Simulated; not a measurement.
# Ca3SiGa2Mn3, a composed functional: a self-consistent calculation at fixed positions

Program: an electronic-structure code (development build), plane waves with its own PAW datasets. The cell is a known structure type with other elements put in, at an estimated volume. It was generated, and needn't be a real material.

## Input

Lengths are in Å, energies in eV and positions fractional. Keys for the starting density, mixing and convergence are left out.

```yaml
crystal:
  lattice:
    - [3.460695, 5.994098, 0.0]
    - [-3.460695, 5.994098, 0.0]
    - [0.0, 0.0, 4.22389]
  atoms:
    - { symbol: Ca, position: [0.566, 0.434, 0.5] }
    - { symbol: Ca, position: [0.434, 0.0, 0.5] }
    - { symbol: Ca, position: [0.0, 0.566, 0.5] }
    - { symbol: Si, position: [0.0, 0.0, 0.5] }
    - { symbol: Ga, position: [0.3333, 0.3334, 0.0] }
    - { symbol: Ga, position: [0.6667, 0.6666, 0.0] }
    - { symbol: Mn, position: [0.249, 0.751, 0.0] }
    - { symbol: Mn, position: [0.751, 0.0, 0.0] }
    - { symbol: Mn, position: [0.0, 0.249, 0.0] }
kpoints:
  mp_grid: { grid: [3, 3, 4], shift: [0.0, 0.0, 0.5] }
magnetization:
  spin_polarized: false
scf:
  occupations: { method: fermi_dirac }
  lower_state_search: "off"
hamiltonian:
  pseudopotentials: { kind: paw }
  xc:
    exchange: { pbe: { weight: 1.0, kappa: 1.169, mu: 0.1373 } }
    correlation: lda
basis:
  ecutwfc: 420
```

## Result

- Free energy: -25336.8751 eV per cell, -2815.2083 eV per atom (its zero depends on the PAW datasets)
- Energy extrapolated to zero smearing: -25336.5597 eV per cell
- Valence electrons: 105
- k-points at the start of the run: 8
- Spin: not polarised

Electrons near each atom are the smooth valence density's integral over a sphere (radii in Å: Ca 1.40, Si 1.40, Ga 1.40, Mn 1.40). The spheres may overlap, only waves up to 11 Å⁻¹ are summed, and the values aren't ionic charges.

| Atom | Electrons |
|---|---|
| Ca 1 | 8.58 |
| Ca 2 | 8.59 |
| Ca 3 | 8.58 |
| Si 4 | 3.20 |
| Ga 5 | 12.20 |
| Ga 6 | 12.20 |
| Mn 7 | 14.29 |
| Mn 8 | 14.29 |
| Mn 9 | 14.29 |

Long-wave Fourier components of the smooth valence density, as its integral over the cell times exp(-iG·r), in electrons:

| h k l | d, Å | Re | Im |
|---|---|---|---|
| 0 1 0 | 5.994 | -1.97 | 0.00 |
| 1 0 0 | 5.994 | -1.96 | 0.00 |
| 1 1 0 | 5.994 | -1.96 | 0.00 |
| 0 0 1 | 4.224 | 34.8 | 0.00 |
| 1 2 0 | 3.461 | 2.68 | 12.7 |
| 1 -1 0 | 3.461 | 2.68 | 12.7 |
| 2 1 0 | 3.461 | 2.68 | -12.7 |
| 0 1 1 | 3.453 | 5.21 | 0.00 |
| 0 1 -1 | 3.453 | 5.21 | 0.00 |
| 1 0 1 | 3.453 | 5.22 | 0.00 |
| 1 0 -1 | 3.453 | 5.22 | 0.00 |
| 1 1 1 | 3.453 | 5.22 | 0.00 |
| 1 1 -1 | 3.453 | 5.22 | 0.00 |
| 0 2 0 | 2.997 | -5.19 | 0.00 |

This state isn't known to be the ground state.
